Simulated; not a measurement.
# PdCa, a composed functional: a self-consistent calculation at fixed positions

Program: an electronic-structure code (development build), plane waves with its own PAW datasets. The cell is a known structure type with other elements put in, at an estimated volume. It was generated, and needn't be a real material.

## Input

Lengths are in Å, energies in eV and positions fractional. Keys for the starting density, mixing and convergence are left out.

```yaml
crystal:
  lattice:
    - [3.398184, 0.0, 0.0]
    - [0.0, 3.398184, 0.0]
    - [0.0, 0.0, 3.398184]
  atoms:
    - { symbol: Pd, position: [0.5, 0.5, 0.5] }
    - { symbol: Ca, position: [0.0, 0.0, 0.0] }
kpoints:
  mp_grid: { grid: [5, 5, 5], shift: [0.5, 0.5, 0.5] }
magnetization:
  spin_polarized: false
scf:
  occupations: { method: fermi_dirac }
  lower_state_search: "off"
hamiltonian:
  pseudopotentials: { kind: paw }
  xc: { exchange: r2scan, correlation: pbesol }
basis:
  ecutwfc: 500
```

## Result

- Free energy: -8820.1152 eV per cell, -4410.0576 eV per atom (its zero depends on the PAW datasets)
- Energy extrapolated to zero smearing: -8820.1052 eV per cell
- Valence electrons: 28
- k-points at the start of the run: 10
- Spin: not polarised

Electrons near each atom are the smooth valence density's integral over a sphere (radii in Å: Pd 1.40, Ca 1.40). The spheres may overlap, only waves up to 11 Å⁻¹ are summed, and the values aren't ionic charges.

| Atom | Electrons |
|---|---|
| Pd 1 | 17.38 |
| Ca 2 | 8.62 |

Long-wave Fourier components of the smooth valence density, as its integral over the cell times exp(-iG·r), in electrons:

| h k l | d, Å | Re | Im |
|---|---|---|---|
| 0 0 1 | 3.398 | -6.66 | 0.00 |
| 0 1 0 | 3.398 | -6.66 | 0.00 |
| 1 0 0 | 3.398 | -6.66 | 0.00 |
| 0 1 1 | 2.403 | 14.0 | 0.00 |
| 0 1 -1 | 2.403 | 14.0 | 0.00 |
| 1 0 1 | 2.403 | 14.0 | 0.00 |
| 1 0 -1 | 2.403 | 14.0 | 0.00 |
| 1 1 0 | 2.403 | 14.0 | 0.00 |
| 1 -1 0 | 2.403 | 14.0 | 0.00 |
| 1 1 1 | 1.962 | -3.65 | 0.00 |
| 1 1 -1 | 1.962 | -3.65 | 0.00 |
| 1 -1 1 | 1.962 | -3.65 | 0.00 |
| 1 -1 -1 | 1.962 | -3.65 | 0.00 |
| 0 0 2 | 1.699 | 8.25 | 0.00 |

This state isn't known to be the ground state.
